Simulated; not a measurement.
# Ga2Sr4In, a composed functional: a self-consistent calculation at fixed positions

Program: an electronic-structure code (development build), plane waves with its own PAW datasets. The cell is a known structure type with other elements put in, at an estimated volume. It was generated, and needn't be a real material.

## Input

Lengths are in Å, energies in eV and positions fractional. Keys for the starting density, mixing and convergence are left out.

```yaml
crystal:
  lattice:
    - [0.0, 6.003295, 0.0]
    - [6.003295, 0.0, 0.0]
    - [3.001648, 3.001648, -5.6619]
  atoms:
    - { symbol: Ga, position: [0.75, 0.25, 0.5] }
    - { symbol: Sr, position: [0.375, 0.375, 0.75] }
    - { symbol: Sr, position: [0.625, 0.125, 0.25] }
    - { symbol: Sr, position: [0.875, 0.875, 0.75] }
    - { symbol: Sr, position: [0.125, 0.625, 0.25] }
    - { symbol: Ga, position: [0.5, 0.5, 0.0] }
    - { symbol: In, position: [0.0, 0.0, 0.0] }
kpoints:
  mp_grid: { grid: [4, 4, 3], shift: [0.5, 0.5, 0.0] }
magnetization:
  spin_polarized: false
scf:
  occupations: { method: fermi_dirac }
  lower_state_search: "off"
hamiltonian:
  pseudopotentials: { kind: paw }
  xc: { exchange: r2scan, correlation: pbe }
basis:
  ecutwfc: 500
```

## Result

- Free energy: -27397.9306 eV per cell, -3913.9901 eV per atom (its zero depends on the PAW datasets)
- Energy extrapolated to zero smearing: -27397.8246 eV per cell
- Valence electrons: 79
- k-points at the start of the run: 24
- Spin: not polarised

Electrons near each atom are the smooth valence density's integral over a sphere (radii in Å: Ga 1.40, Sr 1.40, In 1.40). The spheres may overlap, only waves up to 11 Å⁻¹ are summed, and the values aren't ionic charges.

| Atom | Electrons |
|---|---|
| Ga 1 | 12.31 |
| Sr 2 | 8.37 |
| Sr 3 | 8.38 |
| Sr 4 | 8.37 |
| Sr 5 | 8.38 |
| Ga 6 | 12.34 |
| In 7 | 11.96 |

Long-wave Fourier components of the smooth valence density, as its integral over the cell times exp(-iG·r), in electrons:

| h k l | d, Å | Re | Im |
|---|---|---|---|
| 0 0 1 | 5.662 | 11.2 | 0.00 |
| 0 1 0 | 5.304 | -0.74 | -11.6 |
| 0 1 1 | 5.304 | -0.74 | 11.6 |
| 1 0 0 | 5.304 | -0.74 | 11.6 |
| 1 0 1 | 5.304 | -0.74 | -11.6 |
| 1 1 1 | 4.245 | 9.93 | 0.00 |
| 1 -1 0 | 4.245 | 9.92 | 0.00 |
| 1 1 2 | 3.396 | 27.7 | -20.8 |
| 1 -1 1 | 3.396 | 27.7 | 20.8 |
| 1 -1 -1 | 3.396 | 27.7 | -20.8 |
| 1 1 0 | 3.396 | 27.7 | 20.8 |
| 0 1 -1 | 3.196 | -1.47 | 9.56 |
| 1 0 2 | 3.196 | -1.47 | 9.57 |
| 0 1 2 | 3.196 | -1.47 | -9.57 |

This state isn't known to be the ground state.
